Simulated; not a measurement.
# N8Zn4Sn4, r2SCAN: a self-consistent calculation at fixed positions

Program: an electronic-structure code (development build), plane waves with its own PAW datasets. The cell is a known structure type with other elements put in, at an estimated volume. It was generated, and needn't be a real material.

## Input

Lengths are in Å, energies in eV and positions fractional. Keys for the starting density, mixing and convergence are left out.

```yaml
crystal:
  lattice:
    - [5.7379, 0.0, 0.0]
    - [0.0, 6.776277, 0.0]
    - [0.0, 0.0, 5.464366]
  atoms:
    - { symbol: "N", position: [0.07, 0.115, 0.365] }
    - { symbol: "N", position: [0.93, 0.885, 0.865] }
    - { symbol: "N", position: [0.43, 0.615, 0.865] }
    - { symbol: "N", position: [0.57, 0.385, 0.365] }
    - { symbol: Zn, position: [0.083, 0.62, 0.0] }
    - { symbol: Zn, position: [0.917, 0.38, 0.5] }
    - { symbol: Zn, position: [0.417, 0.12, 0.5] }
    - { symbol: Zn, position: [0.583, 0.88, 0.0] }
    - { symbol: Sn, position: [0.083, 0.125, 0.0] }
    - { symbol: Sn, position: [0.917, 0.875, 0.5] }
    - { symbol: Sn, position: [0.417, 0.625, 0.5] }
    - { symbol: Sn, position: [0.583, 0.375, 0.0] }
    - { symbol: "N", position: [0.095, 0.64, 0.385] }
    - { symbol: "N", position: [0.905, 0.36, 0.885] }
    - { symbol: "N", position: [0.405, 0.14, 0.885] }
    - { symbol: "N", position: [0.595, 0.86, 0.385] }
kpoints:
  mp_grid: { grid: [3, 3, 4], shift: [0.0, 0.0, 0.5] }
magnetization:
  spin_polarized: false
scf:
  occupations: { method: fermi_dirac, width: 0.0538 }
  lower_state_search: "off"
hamiltonian:
  pseudopotentials: { kind: paw }
  xc: r2scan
basis:
  ecutwfc: 500
```

## Result

- Free energy: -40535.7533 eV per cell, -2533.4846 eV per atom (its zero depends on the PAW datasets)
- Energy extrapolated to zero smearing: -40535.7533 eV per cell
- Valence electrons: 144
- k-points at the start of the run: 8
- Spin: not polarised

Electrons near each atom are the smooth valence density's integral over a sphere (radii in Å: N 1.02, Zn 1.40, Sn 1.40). The spheres may overlap, only waves up to 11 Å⁻¹ are summed, and the values aren't ionic charges.

| Atom | Electrons |
|---|---|
| N 1 | 5.02 |
| N 2 | 5.02 |
| N 3 | 5.02 |
| N 4 | 5.02 |
| Zn 5 | 11.44 |
| Zn 6 | 11.44 |
| Zn 7 | 11.44 |
| Zn 8 | 11.44 |
| Sn 9 | 12.99 |
| Sn 10 | 12.99 |
| Sn 11 | 12.99 |
| Sn 12 | 12.99 |
| N 13 | 5.05 |
| N 14 | 5.05 |
| N 15 | 5.05 |
| N 16 | 5.05 |

Long-wave Fourier components of the smooth valence density, as its integral over the cell times exp(-iG·r), in electrons:

| h k l | d, Å | Re | Im |
|---|---|---|---|
| 1 1 0 | 4.379 | 2.99 | 0.00 |
| 1 -1 0 | 4.379 | 2.99 | 0.00 |
| 0 1 1 | 4.254 | 0.23 | -4.41 |
| 0 1 -1 | 4.254 | -0.23 | -4.41 |
| 1 1 1 | 3.417 | -0.09 | -0.42 |
| 1 1 -1 | 3.417 | 0.09 | -0.42 |
| 1 -1 1 | 3.417 | -0.09 | -0.42 |
| 1 -1 -1 | 3.417 | 0.09 | -0.42 |
| 0 2 0 | 3.388 | 1.29 | 0.00 |
| 1 2 0 | 2.917 | -45.8 | 0.00 |
| 1 -2 0 | 2.917 | 45.8 | 0.00 |
| 2 0 0 | 2.869 | 46.1 | 0.00 |
| 0 0 2 | 2.732 | 61.9 | 26.0 |
| 2 1 0 | 2.642 | 3.62 | 0.00 |

This state isn't known to be the ground state.
